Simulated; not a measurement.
# Tm2O8Cr2, r2SCAN: a self-consistent calculation at fixed positions

Program: an electronic-structure code (development build), plane waves with its own PAW datasets. The cell matches entry 1532139 of the Crystallography Open Database, at 1.025 times its volume per atom.

## Input

Lengths are in Å, energies in eV and positions fractional. Keys for the starting density, mixing and convergence are left out.

```yaml
crystal:
  lattice:
    - [-3.545146, 3.545146, 3.116119]
    - [3.545146, -3.545146, 3.116119]
    - [3.545146, 3.545146, -3.116119]
  atoms:
    - { symbol: Tm, position: [0.875, 0.125, 0.75] }
    - { symbol: Tm, position: [0.125, 0.875, 0.25] }
    - { symbol: O, position: [0.634, 0.197, 0.437] }
    - { symbol: O, position: [0.197, 0.26, 0.563] }
    - { symbol: O, position: [0.26, 0.197, 0.063] }
    - { symbol: O, position: [0.197, 0.634, 0.937] }
    - { symbol: O, position: [0.366, 0.803, 0.563] }
    - { symbol: O, position: [0.803, 0.366, 0.063] }
    - { symbol: O, position: [0.74, 0.803, 0.937] }
    - { symbol: O, position: [0.803, 0.74, 0.437] }
    - { symbol: Cr, position: [0.625, 0.375, 0.25] }
    - { symbol: Cr, position: [0.375, 0.625, 0.75] }
kpoints:
  mp_grid: { grid: [4, 4, 4], shift: [0.5, 0.5, 0.5] }
magnetization:
  spin_polarized: false
scf:
  occupations: { method: fermi_dirac }
  lower_state_search: standard
hamiltonian:
  pseudopotentials: { kind: paw }
  xc: r2scan
basis:
  ecutwfc: 500
```

## Result

- Free energy: -37168.5109 eV per cell, -3097.3759 eV per atom (its zero depends on the PAW datasets)
- Energy extrapolated to zero smearing: -37168.1562 eV per cell
- Valence electrons: 122
- k-points at the start of the run: 32 (the crystal's symmetry wasn't imposed)
- Spin: not polarised

Electrons near each atom are the smooth valence density's integral over a sphere (radii in Å: Tm 1.40, O 0.95, Cr 1.40). The spheres may overlap, only waves up to 11 Å⁻¹ are summed, and the values aren't ionic charges.

| Atom | Electrons |
|---|---|
| Tm 1 | 20.93 |
| Tm 2 | 20.93 |
| O 3 | 5.71 |
| O 4 | 5.71 |
| O 5 | 5.71 |
| O 6 | 5.71 |
| O 7 | 5.71 |
| O 8 | 5.71 |
| O 9 | 5.71 |
| O 10 | 5.71 |
| Cr 11 | 15.65 |
| Cr 12 | 15.65 |

Long-wave Fourier components of the smooth valence density, as its integral over the cell times exp(-iG·r), in electrons:

| h k l | d, Å | Re | Im |
|---|---|---|---|
| 0 1 -1 | 4.681 | -10.0 | 0.00 |
| 1 0 0 | 4.681 | 10.0 | 0.00 |
| 1 0 -1 | 4.681 | 10.1 | 0.00 |
| 0 1 0 | 4.681 | 10.1 | 0.00 |
| 1 -1 1 | 3.545 | -60.1 | 0.00 |
| 1 -1 -1 | 3.545 | 60.1 | 0.00 |
| 0 1 1 | 2.826 | -1.18 | 0.00 |
| 0 1 -2 | 2.826 | 1.18 | 0.00 |
| 1 0 1 | 2.826 | 1.18 | 0.00 |
| 1 0 -2 | 2.826 | 1.18 | 0.00 |
| 1 -2 0 | 2.826 | 1.18 | 0.00 |
| 2 -1 0 | 2.826 | 1.18 | 0.00 |
| 2 -1 -1 | 2.826 | -1.18 | 0.00 |
| 1 -2 1 | 2.826 | 1.18 | 0.00 |

This state isn't known to be the ground state.
